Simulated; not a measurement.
# Pd3S8P2, r2SCAN: a self-consistent calculation at fixed positions

Program: an electronic-structure code (development build), plane waves with its own PAW datasets. The cell is strained, with displaced atoms. It was generated, and needn't be a real material.

## Input

Lengths are in Å, energies in eV and positions fractional. Keys for the starting density, mixing and convergence are left out.

```yaml
crystal:
  lattice:
    - [6.929679, 0.0388, 0.002449]
    - [-3.431238, 5.817785, 0.011659]
    - [0.002593, 0.015753, 7.307465]
  atoms:
    - { symbol: Pd, position: [0.480637, 0.991969, 0.999821] }
    - { symbol: Pd, position: [0.03692, 0.518449, 0.017091] }
    - { symbol: Pd, position: [0.488307, 0.505453, 0.985657] }
    - { symbol: S, position: [0.165336, 0.824419, 0.164033] }
    - { symbol: S, position: [0.13787, 0.320023, 0.177605] }
    - { symbol: S, position: [0.668016, 0.853797, 0.173009] }
    - { symbol: S, position: [0.811103, 0.191402, 0.815819] }
    - { symbol: S, position: [0.327501, 0.142296, 0.811384] }
    - { symbol: S, position: [0.80183, 0.65139, 0.793672] }
    - { symbol: P, position: [0.336986, 0.645814, 0.317396] }
    - { symbol: P, position: [0.664522, 0.326831, 0.707686] }
    - { symbol: S, position: [0.320628, 0.683181, 0.591389] }
    - { symbol: S, position: [0.643145, 0.298541, 0.443722] }
kpoints:
  mp_grid: { grid: [3, 3, 3], shift: [0.0, 0.0, 0.0] }
magnetization:
  spin_polarized: false
scf:
  occupations: { method: tetrahedron }
  lower_state_search: "off"
hamiltonian:
  pseudopotentials: { kind: paw }
  xc: r2scan
basis:
  ecutwfc: 500
```

## Result

- Free energy: -29723.6851 eV per cell, -2286.4373 eV per atom (its zero depends on the PAW datasets)
- Valence electrons: 112
- k-points at the start of the run: 14
- Spin: not polarised

Electrons near each atom are the smooth valence density's integral over a sphere (radii in Å: Pd 1.40, S 1.32, P 1.39). The spheres may overlap, only waves up to 11 Å⁻¹ are summed, and the values aren't ionic charges.

| Atom | Electrons |
|---|---|
| Pd 1 | 17.66 |
| Pd 2 | 17.74 |
| Pd 3 | 17.31 |
| S 4 | 5.63 |
| S 5 | 5.51 |
| S 6 | 5.35 |
| S 7 | 5.77 |
| S 8 | 5.46 |
| S 9 | 5.50 |
| P 10 | 4.91 |
| P 11 | 6.14 |
| S 12 | 5.32 |
| S 13 | 5.47 |

Long-wave Fourier components of the smooth valence density, as its integral over the cell times exp(-iG·r), in electrons:

| h k l | d, Å | Re | Im |
|---|---|---|---|
| 0 0 1 | 7.307 | 50.0 | 1.87 |
| 1 0 0 | 5.989 | -21.0 | -6.11 |
| 1 -1 0 | 5.929 | -22.6 | 2.03 |
| 0 1 0 | 5.837 | -18.2 | 2.06 |
| 1 0 1 | 4.638 | -17.1 | -10.7 |
| 1 0 -1 | 4.625 | 0.11 | -1.55 |
| 1 -1 -1 | 4.608 | -18.9 | 1.03 |
| 1 -1 1 | 4.601 | 1.21 | 4.50 |
| 0 1 1 | 4.570 | -1.05 | 2.45 |
| 0 1 -1 | 4.551 | -16.0 | 3.88 |
| 0 0 2 | 3.654 | 26.9 | -2.67 |
| 2 -1 0 | 3.465 | -7.83 | 5.69 |
| 1 1 0 | 3.409 | -7.52 | 2.29 |
| 1 -2 0 | 3.377 | -8.58 | -3.97 |

This state isn't known to be the ground state.
